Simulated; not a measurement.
# Ba3Cd2Sb4, r2SCAN: a self-consistent calculation at fixed positions

Program: an electronic-structure code (development build), plane waves with its own PAW datasets. The cell is strained, with displaced atoms. It was generated, and needn't be a real material.

## Input

Lengths are in Å, energies in eV and positions fractional. Keys for the starting density, mixing and convergence are left out.

```yaml
crystal:
  lattice:
    - [-0.009784, 4.830252, 0.008678]
    - [8.760376, -2.433051, 0.15095]
    - [2.728284, -0.018521, -7.022872]
  atoms:
    - { symbol: Ba, position: [0.133514, 0.290153, 0.407228] }
    - { symbol: Ba, position: [0.847592, 0.712752, 0.608091] }
    - { symbol: Ba, position: [0.001691, 0.005435, 0.000439] }
    - { symbol: Cd, position: [0.3138, 0.655909, 0.980815] }
    - { symbol: Cd, position: [0.660403, 0.341753, 0.026374] }
    - { symbol: Sb, position: [0.210144, 0.420678, 0.803474] }
    - { symbol: Sb, position: [0.782612, 0.584669, 0.188738] }
    - { symbol: Sb, position: [0.494517, 0.003081, 0.684093] }
    - { symbol: Sb, position: [0.505406, 0.004481, 0.310786] }
kpoints:
  mp_grid: { grid: [4, 3, 3], shift: [0.5, 0.5, 0.0] }
magnetization:
  spin_polarized: false
scf:
  occupations: { method: fermi_dirac }
  lower_state_search: "off"
hamiltonian:
  pseudopotentials: { kind: paw }
  xc: r2scan
basis:
  ecutwfc: 500
```

## Result

- Free energy: -60434.6386 eV per cell, -6714.9598 eV per atom (its zero depends on the PAW datasets)
- Energy extrapolated to zero smearing: -60434.6283 eV per cell
- Valence electrons: 130
- k-points at the start of the run: 18
- Spin: not polarised

Electrons near each atom are the smooth valence density's integral over a sphere (radii in Å: Ba 1.40, Cd 1.40, Sb 1.40). The spheres may overlap, only waves up to 11 Å⁻¹ are summed, and the values aren't ionic charges.

| Atom | Electrons |
|---|---|
| Ba 1 | 7.36 |
| Ba 2 | 7.36 |
| Ba 3 | 7.40 |
| Cd 4 | 18.79 |
| Cd 5 | 18.78 |
| Sb 6 | 13.26 |
| Sb 7 | 13.26 |
| Sb 8 | 13.20 |
| Sb 9 | 13.20 |

Long-wave Fourier components of the smooth valence density, as the integral over the cell of the density times exp(-iG·r), in electrons:

| h k l | d, Å | Re | Im |
|---|---|---|---|
| 0 1 0 | 8.217 | -12.8 | -0.66 |
| 0 0 1 | 7.070 | 30.7 | -0.16 |
| 0 1 1 | 6.605 | -28.5 | 0.52 |
| 1 -1 0 | 4.637 | -19.5 | -0.84 |
| 1 0 0 | 4.631 | -20.0 | -0.75 |
| 0 1 -1 | 4.627 | -26.2 | 0.86 |
| 0 2 1 | 4.247 | -15.0 | -0.63 |
| 0 2 0 | 4.109 | 17.0 | -1.81 |
| 1 -1 -1 | 4.071 | 14.2 | -1.73 |
| 1 0 1 | 4.052 | 15.8 | 0.38 |
| 0 1 2 | 3.752 | -4.77 | 0.36 |
| 1 0 -1 | 3.717 | -23.4 | -2.00 |
| 1 -1 1 | 3.710 | -21.9 | -1.57 |
| 1 -2 0 | 3.628 | -9.01 | -0.20 |

This state isn't known to be the ground state.
